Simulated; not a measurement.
# PbS2, a composed functional: a self-consistent calculation at fixed positions

Program: an electronic-structure code (development build), plane waves with its own PAW datasets. The cell is a known structure type with other elements put in, at an estimated volume. It was generated, and needn't be a real material.

## Input

Lengths are in Å, energies in eV and positions fractional. Keys for the starting density, mixing and convergence are left out.

```yaml
crystal:
  lattice:
    - [3.845251, 0.0, 0.0]
    - [-1.922625, 3.330088, 0.0]
    - [0.0, 0.0, 5.88986]
  atoms:
    - { symbol: Pb, position: [0.0, 0.0, 0.0] }
    - { symbol: S, position: [0.33333, 0.66667, 0.265] }
    - { symbol: S, position: [0.66667, 0.33333, 0.735] }
kpoints:
  mp_grid: { grid: [3, 3, 2], shift: [0, 0, 0] }
magnetization:
  spin_polarized: false
scf:
  occupations: { method: fermi_dirac }
hamiltonian:
  pseudopotentials: { kind: paw }
  xc:
    exchange: pbe
    correlation: pbe
    exx: { coeff: 0.407, omega: 0.166 }
basis:
  ecutwfc: 420
```

## Result

The hybrid ran on the mesh above. Its free energy and density were then corrected to a 5×5×3 mesh, by adding the change that a PBE run showed between the two meshes.

- Free energy: -13717.8096 eV per cell, -4572.6032 eV per atom (its zero depends on the PAW datasets)
- Valence electrons: 26
- k-points at the start of the run: 6
- Spin: not polarised

Electrons near each atom are the smooth valence density's integral over a sphere (radii in Å: Pb 1.40, S 1.32). The spheres may overlap, only waves up to 11 Å⁻¹ are summed, and the values aren't ionic charges.

| Atom | Electrons |
|---|---|
| Pb 1 | 11.86 |
| S 2 | 5.19 |
| S 3 | 5.19 |

Long-wave Fourier components of the smooth valence density, as the integral over the cell of the density times exp(-iG·r), in electrons:

| h k l | d, Å | Re | Im |
|---|---|---|---|
| 0 0 1 | 5.890 | 10.5 | 0.00 |
| 0 1 0 | 3.330 | 5.11 | 0.00 |
| 1 0 0 | 3.330 | 5.11 | 0.00 |
| 1 -1 0 | 3.330 | 5.11 | 0.00 |
| 0 0 2 | 2.945 | 2.41 | 0.00 |
| 0 1 1 | 2.899 | 11.6 | 0.00 |
| 0 1 -1 | 2.899 | 3.13 | 0.00 |
| 1 0 1 | 2.899 | 3.13 | 0.00 |
| 1 0 -1 | 2.899 | 11.6 | 0.00 |
| 1 -1 1 | 2.899 | 11.6 | 0.00 |
| 1 -1 -1 | 2.899 | 3.13 | 0.00 |
| 0 1 2 | 2.206 | 5.97 | 0.00 |
| 0 1 -2 | 2.206 | 6.49 | 0.00 |
| 1 0 2 | 2.206 | 6.49 | 0.00 |

This state isn't known to be the ground state.
